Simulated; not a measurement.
# CaPd2, a composed functional: a self-consistent calculation at fixed positions

Program: an electronic-structure code (development build), plane waves with its own PAW datasets. The cell is a known structure type with other elements put in, at an estimated volume. It was generated, and needn't be a real material.

## Input

Lengths are in Å, energies in eV and positions fractional. Keys for the starting density, mixing and convergence are left out.

```yaml
crystal:
  lattice:
    - [1.740444, 3.014534, 0.0]
    - [-1.740444, 3.014534, 0.0]
    - [0.0, 0.0, 5.407807]
  atoms:
    - { symbol: Ca, position: [0.0, 0.0, 0.0] }
    - { symbol: Pd, position: [0.33333, 0.33334, 0.25] }
    - { symbol: Pd, position: [0.66667, 0.66666, 0.75] }
kpoints:
  mp_grid: { grid: [6, 6, 4], shift: [0.0, 0.0, 0.5] }
magnetization:
  spin_polarized: false
scf:
  occupations: { method: fermi_dirac }
  lower_state_search: "off"
hamiltonian:
  pseudopotentials: { kind: paw }
  xc: { exchange: { rpbe: 0.31, slater: 0.69 }, correlation: pbe }
basis:
  ecutwfc: 420
```

## Result

- Free energy: -15472.4854 eV per cell, -5157.4951 eV per atom (its zero depends on the PAW datasets)
- Energy extrapolated to zero smearing: -15472.4602 eV per cell
- Valence electrons: 46
- k-points at the start of the run: 20
- Spin: not polarised

Electrons near each atom are the smooth valence density's integral over a sphere (radii in Å: Ca 1.40, Pd 1.40). The spheres may overlap, only waves up to 11 Å⁻¹ are summed, and the values aren't ionic charges.

| Atom | Electrons |
|---|---|
| Ca 1 | 9.51 |
| Pd 2 | 17.28 |
| Pd 3 | 17.28 |

Long-wave Fourier components of the smooth valence density, as its integral over the cell times exp(-iG·r), in electrons:

| h k l | d, Å | Re | Im |
|---|---|---|---|
| 0 0 1 | 5.408 | 8.12 | 0.00 |
| 0 1 0 | 3.014 | -6.01 | 0.00 |
| 1 0 0 | 3.014 | -6.01 | 0.00 |
| 1 1 0 | 3.014 | -6.01 | 0.00 |
| 0 0 2 | 2.704 | -16.1 | 0.00 |
| 0 1 1 | 2.633 | -13.0 | 0.00 |
| 0 1 -1 | 2.633 | 22.9 | 0.00 |
| 1 1 1 | 2.633 | 22.9 | 0.00 |
| 1 1 -1 | 2.633 | -13.0 | 0.00 |
| 1 0 1 | 2.633 | -13.0 | 0.00 |
| 1 0 -1 | 2.633 | 22.9 | 0.00 |
| 0 1 2 | 2.013 | 11.0 | 0.00 |
| 0 1 -2 | 2.013 | 11.3 | 0.00 |
| 1 1 2 | 2.013 | 11.3 | 0.00 |

This state isn't known to be the ground state.
